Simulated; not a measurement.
# Cu6S4Ir2, PBEsol: a self-consistent calculation at fixed positions

Program: an electronic-structure code (development build), plane waves with its own PAW datasets. The cell is a known structure type with other elements put in, at an estimated volume. It was generated, and needn't be a real material.

## Input

Lengths are in Å, energies in eV and positions fractional. Keys for the starting density, mixing and convergence are left out.

```yaml
crystal:
  lattice:
    - [0.0, 3.647714, 0.0]
    - [6.828139, -1.823857, 0.0]
    - [3.015936, 0.0, -6.936193]
  atoms:
    - { symbol: Cu, position: [0.0606, 0.1212, 0.5979] }
    - { symbol: Cu, position: [0.9394, 0.8788, 0.4021] }
    - { symbol: S, position: [0.1953, 0.3906, 0.3153] }
    - { symbol: S, position: [0.8047, 0.6094, 0.6847] }
    - { symbol: Cu, position: [0.6884, 0.3768, 0.5735] }
    - { symbol: Cu, position: [0.3116, 0.6232, 0.4265] }
    - { symbol: Ir, position: [0.1346, 0.2692, 0.9567] }
    - { symbol: Ir, position: [0.8654, 0.7308, 0.0433] }
    - { symbol: Cu, position: [0.5964, 0.1928, 0.3564] }
    - { symbol: Cu, position: [0.4036, 0.8072, 0.6436] }
    - { symbol: S, position: [0.5204, 0.0408, 0.7605] }
    - { symbol: S, position: [0.4796, 0.9592, 0.2395] }
kpoints:
  mp_grid: { grid: [5, 3, 3], shift: [0.5, 0.5, 0.5] }
magnetization:
  spin_polarized: false
scf:
  occupations: { method: fermi_dirac }
  lower_state_search: "off"
hamiltonian:
  pseudopotentials: { kind: paw }
  xc: pbesol
basis:
  ecutwfc: 420
```

## Result

- Free energy: -66660.7108 eV per cell, -5555.0592 eV per atom (its zero depends on the PAW datasets)
- Energy extrapolated to zero smearing: -66660.4882 eV per cell
- Valence electrons: 172
- k-points at the start of the run: 23
- Spin: not polarised

Electrons near each atom are the smooth valence density's integral over a sphere (radii in Å: Cu 1.40, S 1.32, Ir 1.40). The spheres may overlap, only waves up to 11 Å⁻¹ are summed, and the values aren't ionic charges.

| Atom | Electrons |
|---|---|
| Cu 1 | 19.44 |
| Cu 2 | 19.44 |
| S 3 | 5.71 |
| S 4 | 5.71 |
| Cu 5 | 19.32 |
| Cu 6 | 19.32 |
| Ir 7 | 15.40 |
| Ir 8 | 15.40 |
| Cu 9 | 19.34 |
| Cu 10 | 19.34 |
| S 11 | 5.76 |
| S 12 | 5.76 |

Long-wave Fourier components of the smooth valence density, as its integral over the cell times exp(-iG·r), in electrons:

| h k l | d, Å | Re | Im |
|---|---|---|---|
| 0 0 1 | 6.936 | -57.5 | 0.00 |
| 0 1 0 | 6.262 | 11.1 | 0.00 |
| 0 1 1 | 5.984 | -1.96 | 0.00 |
| 0 1 -1 | 3.933 | -8.94 | 0.00 |
| 0 1 2 | 3.729 | -7.75 | 0.00 |
| 1 0 0 | 3.502 | 2.45 | 0.00 |
| 1 -1 0 | 3.502 | 2.45 | 0.00 |
| 0 0 2 | 3.468 | 30.5 | 0.00 |
| 0 2 1 | 3.409 | -13.1 | 0.00 |
| 1 0 1 | 3.277 | 21.3 | 0.00 |
| 1 -1 -1 | 3.277 | 21.3 | 0.00 |
| 0 2 0 | 3.131 | -34.4 | 0.00 |
| 1 0 -1 | 2.995 | 8.12 | 0.00 |
| 1 -1 1 | 2.995 | 8.12 | 0.00 |

This state isn't known to be the ground state.
